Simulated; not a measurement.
# V3B6Pr2, RPBE: a self-consistent calculation at fixed positions

Program: an electronic-structure code (development build), plane waves with its own PAW datasets. The cell is a known structure type with other elements put in, at an estimated volume. It was generated, and needn't be a real material.

## Input

Lengths are in Å, energies in eV and positions fractional. Keys for the starting density, mixing and convergence are left out.

```yaml
crystal:
  lattice:
    - [4.09109209, 4.61515097, 0.0]
    - [4.09109209, -4.61515097, 0.0]
    - [0.0, 0.0, -3.69362217]
  atoms:
    - { symbol: V, position: [0.236, 0.236, 0.0] }
    - { symbol: V, position: [0.764, 0.764, 0.0] }
    - { symbol: B, position: [0.391, 0.077, 0.5] }
    - { symbol: B, position: [0.609, 0.923, 0.5] }
    - { symbol: B, position: [0.077, 0.391, 0.5] }
    - { symbol: B, position: [0.923, 0.609, 0.5] }
    - { symbol: B, position: [0.376, 0.376, 0.5] }
    - { symbol: B, position: [0.624, 0.624, 0.5] }
    - { symbol: Pr, position: [0.274, 0.726, 0.0] }
    - { symbol: Pr, position: [0.726, 0.274, 0.0] }
    - { symbol: V, position: [0.0, 0.0, 0.5] }
kpoints:
  mp_grid: { grid: [3, 3, 5], shift: [0.5, 0.5, 0.5] }
magnetization:
  spin_polarized: false
scf:
  occupations: { method: fermi_dirac }
  lower_state_search: "off"
hamiltonian:
  pseudopotentials: { kind: paw }
  xc: rpbe
basis:
  ecutwfc: 420
```

## Result

- Free energy: -23584.1272 eV per cell, -2144.0116 eV per atom (its zero depends on the PAW datasets)
- Energy extrapolated to zero smearing: -23583.7567 eV per cell
- Valence electrons: 83
- k-points at the start of the run: 12
- Spin: not polarised

Electrons near each atom are the smooth valence density's integral over a sphere (radii in Å: V 1.40, B 1.15, Pr 1.40). The spheres may overlap, only waves up to 11 Å⁻¹ are summed, and the values aren't ionic charges.

| Atom | Electrons |
|---|---|
| V 1 | 12.55 |
| V 2 | 12.55 |
| B 3 | 3.00 |
| B 4 | 3.00 |
| B 5 | 3.00 |
| B 6 | 3.00 |
| B 7 | 3.02 |
| B 8 | 3.02 |
| Pr 9 | 10.51 |
| Pr 10 | 10.51 |
| V 11 | 12.29 |

Long-wave Fourier components of the smooth valence density, as its integral over the cell times exp(-iG·r), in electrons:

| h k l | d, Å | Re | Im |
|---|---|---|---|
| 0 1 0 | 6.123 | 7.45 | 0.00 |
| 1 0 0 | 6.123 | 7.45 | 0.00 |
| 1 -1 0 | 4.615 | 15.8 | 0.00 |
| 1 1 0 | 4.091 | -1.64 | 0.00 |
| 0 0 1 | 3.694 | 13.2 | 0.00 |
| 0 1 1 | 3.163 | -7.13 | 0.00 |
| 0 1 -1 | 3.163 | -7.13 | 0.00 |
| 1 0 1 | 3.163 | -7.13 | 0.00 |
| 1 0 -1 | 3.163 | -7.13 | 0.00 |
| 0 2 0 | 3.061 | -16.8 | 0.00 |
| 2 0 0 | 3.061 | -16.8 | 0.00 |
| 1 -1 1 | 2.884 | -2.43 | 0.00 |
| 1 -1 -1 | 2.884 | -2.43 | 0.00 |
| 1 -2 0 | 2.880 | 11.5 | 0.00 |

This state isn't known to be the ground state.
